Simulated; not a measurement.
# Hf4Se8, PBEsol: a self-consistent calculation at fixed positions

Program: an electronic-structure code (development build), plane waves with its own PAW datasets. The cell is a known structure type with other elements put in, at an estimated volume. It was generated, and needn't be a real material.

## Input

Lengths are in Å, energies in eV and positions fractional. Keys for the starting density, mixing and convergence are left out.

```yaml
crystal:
  lattice:
    - [1.767161, 3.06081, 0.0]
    - [-1.767161, 3.06081, 0.0]
    - [0.0, 0.0, 26.262608]
  atoms:
    - { symbol: Hf, position: [0.3333, 0.3334, 0.628] }
    - { symbol: Hf, position: [0.6666, 0.6667, 0.128] }
    - { symbol: Hf, position: [0.3333, 0.3334, 0.881] }
    - { symbol: Hf, position: [0.6666, 0.6667, 0.381] }
    - { symbol: Se, position: [0.0, 0.0, 0.178] }
    - { symbol: Se, position: [0.0, 0.0, 0.678] }
    - { symbol: Se, position: [0.3333, 0.3334, 0.307] }
    - { symbol: Se, position: [0.6666, 0.6667, 0.807] }
    - { symbol: Se, position: [0.3333, 0.3334, 0.442] }
    - { symbol: Se, position: [0.6666, 0.6667, 0.942] }
    - { symbol: Se, position: [0.0, 0.0, 0.05] }
    - { symbol: Se, position: [0.0, 0.0, 0.55] }
kpoints:
  mp_grid: { grid: [6, 6, 1], shift: [0.0, 0.0, 0.5] }
magnetization:
  spin_polarized: false
scf:
  occupations: { method: methfessel_paxton, width: 0.1189 }
  lower_state_search: "off"
hamiltonian:
  pseudopotentials: { kind: paw }
  xc: pbesol
basis:
  ecutwfc: 420
```

## Result

- Free energy: -105796.6175 eV per cell, -8816.3848 eV per atom (its zero depends on the PAW datasets)
- Energy extrapolated to zero smearing: -105796.6149 eV per cell
- Valence electrons: 232
- k-points at the start of the run: 13
- Spin: not polarised

Electrons near each atom are the smooth valence density's integral over a sphere (radii in Å: Hf 1.40, Se 1.40). The spheres may overlap, only waves up to 11 Å⁻¹ are summed, and the values aren't ionic charges.

| Atom | Electrons |
|---|---|
| Hf 1 | 24.25 |
| Hf 2 | 24.25 |
| Hf 3 | 24.00 |
| Hf 4 | 24.00 |
| Se 5 | 15.47 |
| Se 6 | 15.47 |
| Se 7 | 14.96 |
| Se 8 | 14.96 |
| Se 9 | 15.21 |
| Se 10 | 15.21 |
| Se 11 | 14.88 |
| Se 12 | 14.88 |

Long-wave Fourier components of the smooth valence density, as the integral over the cell of the density times exp(-iG·r), in electrons:

| h k l | d, Å | Re | Im |
|---|---|---|---|
| 0 0 2 | 13.131 | 7.64 | -1.69 |
| 0 0 4 | 6.566 | -83.6 | 11.0 |
| 0 0 6 | 4.377 | 10.2 | 8.53 |
| 0 0 8 | 3.283 | -12.6 | -41.7 |
| 0 1 0 | 3.061 | -13.2 | 0.02 |
| 1 0 0 | 3.061 | -13.2 | -0.02 |
| 1 1 0 | 3.061 | -13.1 | 0.00 |
| 0 1 1 | 3.040 | 17.9 | 23.3 |
| 0 1 -1 | 3.040 | -17.9 | 23.3 |
| 1 0 1 | 3.040 | 17.9 | 23.3 |
| 1 0 -1 | 3.040 | -17.9 | 23.3 |
| 1 1 1 | 3.040 | -17.9 | -23.3 |
| 1 1 -1 | 3.040 | 17.9 | -23.3 |
| 0 1 2 | 2.981 | 3.53 | -44.3 |

This state isn't known to be the ground state.
